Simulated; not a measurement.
# BSiTe3, PBE: a self-consistent calculation at fixed positions

Program: an electronic-structure code (development build), plane waves with its own PAW datasets. The cell is a known structure type with other elements put in, at an estimated volume. It was generated, and needn't be a real material.

## Input

Lengths are in Å, energies in eV and positions fractional. Keys for the starting density, mixing and convergence are left out.

```yaml
crystal:
  lattice:
    - [3.352081, 5.805974, 0.0]
    - [-3.352081, 5.805974, 0.0]
    - [0.0, 0.0, 6.760339]
  atoms:
    - { symbol: B, position: [0.3333, 0.3334, 0.4999] }
    - { symbol: Si, position: [0.0, 0.0, 0.3382] }
    - { symbol: Te, position: [0.0, 0.6601, 0.23403] }
    - { symbol: Te, position: [0.3399, 0.0, 0.23403] }
    - { symbol: Te, position: [0.6601, 0.3399, 0.23403] }
kpoints:
  mp_grid: { grid: [3, 3, 3], shift: [0.0, 0.0, 0.0] }
magnetization:
  spin_polarized: false
scf:
  occupations: { method: fermi_dirac }
  lower_state_search: "off"
hamiltonian:
  pseudopotentials: { kind: paw }
  xc: pbe
basis:
  ecutwfc: 420
```

## Result

- Free energy: -21726.3290 eV per cell, -4345.2658 eV per atom (its zero depends on the PAW datasets)
- Energy extrapolated to zero smearing: -21726.2632 eV per cell
- Valence electrons: 55
- k-points at the start of the run: 14
- Spin: not polarised

Electrons near each atom are the smooth valence density's integral over a sphere (radii in Å: B 1.15, Si 1.40, Te 1.40). The spheres may overlap, only waves up to 11 Å⁻¹ are summed, and the values aren't ionic charges.

| Atom | Electrons |
|---|---|
| B 1 | 1.97 |
| Si 2 | 3.52 |
| Te 3 | 14.07 |
| Te 4 | 14.07 |
| Te 5 | 14.07 |

Long-wave Fourier components of the smooth valence density, as its integral over the cell times exp(-iG·r), in electrons:

| h k l | d, Å | Re | Im |
|---|---|---|---|
| 0 0 1 | 6.760 | 0.13 | -44.7 |
| 0 1 0 | 5.806 | 0.60 | -2.03 |
| 1 0 0 | 5.806 | 0.60 | -2.03 |
| 1 1 0 | 5.806 | 0.60 | 2.03 |
| 0 1 1 | 4.405 | -0.08 | 0.64 |
| 0 1 -1 | 4.405 | -0.16 | 2.69 |
| 1 0 1 | 4.405 | -0.08 | 0.64 |
| 1 0 -1 | 4.405 | -0.16 | 2.69 |
| 1 1 1 | 4.405 | -0.16 | -2.69 |
| 1 1 -1 | 4.405 | -0.08 | -0.64 |
| 0 0 2 | 3.380 | -29.6 | -4.85 |
| 1 -1 0 | 3.352 | -12.6 | -26.6 |
| 1 2 0 | 3.352 | -12.6 | -26.6 |
| 2 1 0 | 3.352 | -12.6 | 26.6 |

This state isn't known to be the ground state.
